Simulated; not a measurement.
# Co4Si2O8, PBE +U: a self-consistent calculation at fixed positions

Program: an electronic-structure code (development build), plane waves with its own PAW datasets. The cell is a known structure type with other elements put in, at an estimated volume. It was generated, and needn't be a real material.

## Input

Lengths are in Å, energies in eV and positions fractional. Keys for the starting density, mixing and convergence are left out.

```yaml
crystal:
  lattice:
    - [0.0, 4.05832301, 4.05832301]
    - [4.05832301, 0.0, 4.05832301]
    - [4.05832301, 4.05832301, 0.0]
  atoms:
    - { symbol: Co, position: [0.5, 0.5, 0.5] }
    - { symbol: Co, position: [0.0, 0.5, 0.5] }
    - { symbol: Co, position: [0.5, 0.5, 0.0] }
    - { symbol: Co, position: [0.5, 0.0, 0.5] }
    - { symbol: Si, position: [0.125, 0.125, 0.125] }
    - { symbol: Si, position: [0.875, 0.875, 0.875] }
    - { symbol: O, position: [0.2435, 0.2435, 0.2435] }
    - { symbol: O, position: [0.2305, 0.7565, 0.7565] }
    - { symbol: O, position: [0.2435, 0.2435, 0.7695] }
    - { symbol: O, position: [0.7565, 0.2305, 0.7565] }
    - { symbol: O, position: [0.7695, 0.2435, 0.2435] }
    - { symbol: O, position: [0.7565, 0.7565, 0.7565] }
    - { symbol: O, position: [0.2435, 0.7695, 0.2435] }
    - { symbol: O, position: [0.7565, 0.7565, 0.2305] }
kpoints:
  mp_grid: { grid: [4, 4, 4], shift: [0.0, 0.0, 0.0] }
magnetization:
  spin_polarized: true
scf:
  occupations: { method: fermi_dirac, width: 0.0578 }
hamiltonian:
  pseudopotentials: { kind: paw }
  xc: pbe
  hubbard:
    projectors: all-electron-ortho-atomic
    sites: [{ species: Co, l: d, u_eff: 4.26 }]
basis:
  ecutwfc: 420
```

## Result

- Free energy: -26313.1648 eV per cell, -1879.5118 eV per atom (its zero depends on the PAW datasets)
- Energy extrapolated to zero smearing: -26313.1648 eV per cell
- Valence electrons: 124
- k-points at the start of the run: 36 (the crystal's symmetry wasn't imposed)
- Spin: collinear
- Total spin moment of the cell: about 12.0 μB

Electrons near each atom are the smooth valence density's integral over a sphere (radii in Å: Co 1.39, Si 1.40, O 0.95). The spheres may overlap, only waves up to 11 Å⁻¹ are summed, and the values aren't ionic charges. The spin moments are the program's own, from other spheres that don't overlap.

| Atom | Electrons | Spin moment, μB |
|---|---|---|
| Co 1 | 16.53 | 2.59 |
| Co 2 | 16.53 | 2.59 |
| Co 3 | 16.53 | 2.58 |
| Co 4 | 16.53 | 2.58 |
| Si 5 | 6.55 | 0.01 |
| Si 6 | 6.55 | 0.01 |
| O 7 | 5.88 | 0.10 |
| O 8 | 5.88 | 0.10 |
| O 9 | 5.88 | 0.10 |
| O 10 | 5.88 | 0.10 |
| O 11 | 5.88 | 0.10 |
| O 12 | 5.88 | 0.10 |
| O 13 | 5.88 | 0.10 |
| O 14 | 5.88 | 0.10 |

Long-wave Fourier components of the smooth valence density, as its integral over the cell times exp(-iG·r), in electrons:

| h k l | d, Å | Re | Im |
|---|---|---|---|
| 0 0 1 | 4.686 | -23.6 | 0.00 |
| 0 1 0 | 4.686 | -23.6 | 0.00 |
| 1 0 0 | 4.686 | -23.5 | 0.00 |
| 1 1 1 | 4.686 | 23.5 | 0.00 |
| 0 1 1 | 4.058 | 0.02 | 0.00 |
| 0 1 -1 | 2.870 | 1.72 | 0.00 |
| 1 0 -1 | 2.870 | 1.79 | 0.00 |
| 1 1 2 | 2.870 | -1.79 | 0.00 |
| 1 2 1 | 2.870 | -1.79 | 0.00 |
| 1 -1 0 | 2.870 | 1.79 | 0.00 |
| 2 1 1 | 2.870 | -1.74 | 0.00 |
| 0 1 2 | 2.447 | -23.4 | 0.00 |
| 0 2 1 | 2.447 | -23.5 | 0.00 |
| 1 0 2 | 2.447 | -23.6 | 0.00 |

This state isn't known to be the ground state.
